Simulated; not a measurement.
# Cu2N2O2, a composed functional: a self-consistent calculation at fixed positions

Program: an electronic-structure code (development build), plane waves with its own PAW datasets. The cell is a known structure type with other elements put in, at an estimated volume. It was generated, and needn't be a real material.

## Input

Lengths are in Å, energies in eV and positions fractional. Keys for the starting density, mixing and convergence are left out.

```yaml
crystal:
  lattice:
    - [3.20852027, 0.0, 0.0]
    - [0.0, 6.54538194, 0.0]
    - [0.0, 0.0, 2.82349803]
  atoms:
    - { symbol: Cu, position: [0.0, 0.097, 0.5] }
    - { symbol: Cu, position: [0.5, 0.903, 0.0] }
    - { symbol: "N", position: [0.0, 0.305, 0.0] }
    - { symbol: "N", position: [0.5, 0.695, 0.5] }
    - { symbol: O, position: [0.0, 0.917, 0.0] }
    - { symbol: O, position: [0.5, 0.083, 0.5] }
kpoints:
  mp_grid: { grid: [6, 3, 6], shift: [0.0, 0.0, 0.5] }
magnetization:
  spin_polarized: false
scf:
  occupations: { method: fermi_dirac }
  lower_state_search: "off"
hamiltonian:
  pseudopotentials: { kind: paw }
  xc: { exchange: r2scan, correlation: pbe }
basis:
  ecutwfc: 500
```

## Result

- Free energy: -15150.2666 eV per cell, -2525.0444 eV per atom (its zero depends on the PAW datasets)
- Energy extrapolated to zero smearing: -15150.1956 eV per cell
- Valence electrons: 60
- k-points at the start of the run: 24
- Spin: not polarised

Electrons near each atom are the smooth valence density's integral over a sphere (radii in Å: Cu 1.40, N 1.02, O 0.95). The spheres may overlap, only waves up to 11 Å⁻¹ are summed, and the values aren't ionic charges.

| Atom | Electrons |
|---|---|
| Cu 1 | 22.16 |
| Cu 2 | 22.16 |
| N 3 | 4.38 |
| N 4 | 4.38 |
| O 5 | 6.25 |
| O 6 | 6.25 |

Long-wave Fourier components of the smooth valence density, as its integral over the cell times exp(-iG·r), in electrons:

| h k l | d, Å | Re | Im |
|---|---|---|---|
| 0 1 0 | 6.545 | 35.5 | 0.00 |
| 0 2 0 | 3.273 | 9.58 | 0.00 |
| 1 1 0 | 2.881 | 0.00 | -17.6 |
| 1 -1 0 | 2.881 | 0.00 | 17.6 |
| 0 1 1 | 2.593 | 0.00 | 14.0 |
| 0 1 -1 | 2.593 | 0.00 | 14.0 |
| 1 2 0 | 2.291 | 0.00 | -14.2 |
| 1 -2 0 | 2.291 | 0.00 | 14.2 |
| 0 3 0 | 2.182 | -2.26 | 0.00 |
| 0 2 1 | 2.138 | 0.00 | 30.8 |
| 0 2 -1 | 2.138 | 0.00 | 30.8 |
| 1 0 1 | 2.120 | -12.7 | 0.00 |
| 1 0 -1 | 2.120 | -12.7 | 0.00 |
| 1 1 1 | 2.017 | -14.5 | 0.00 |

This state isn't known to be the ground state.
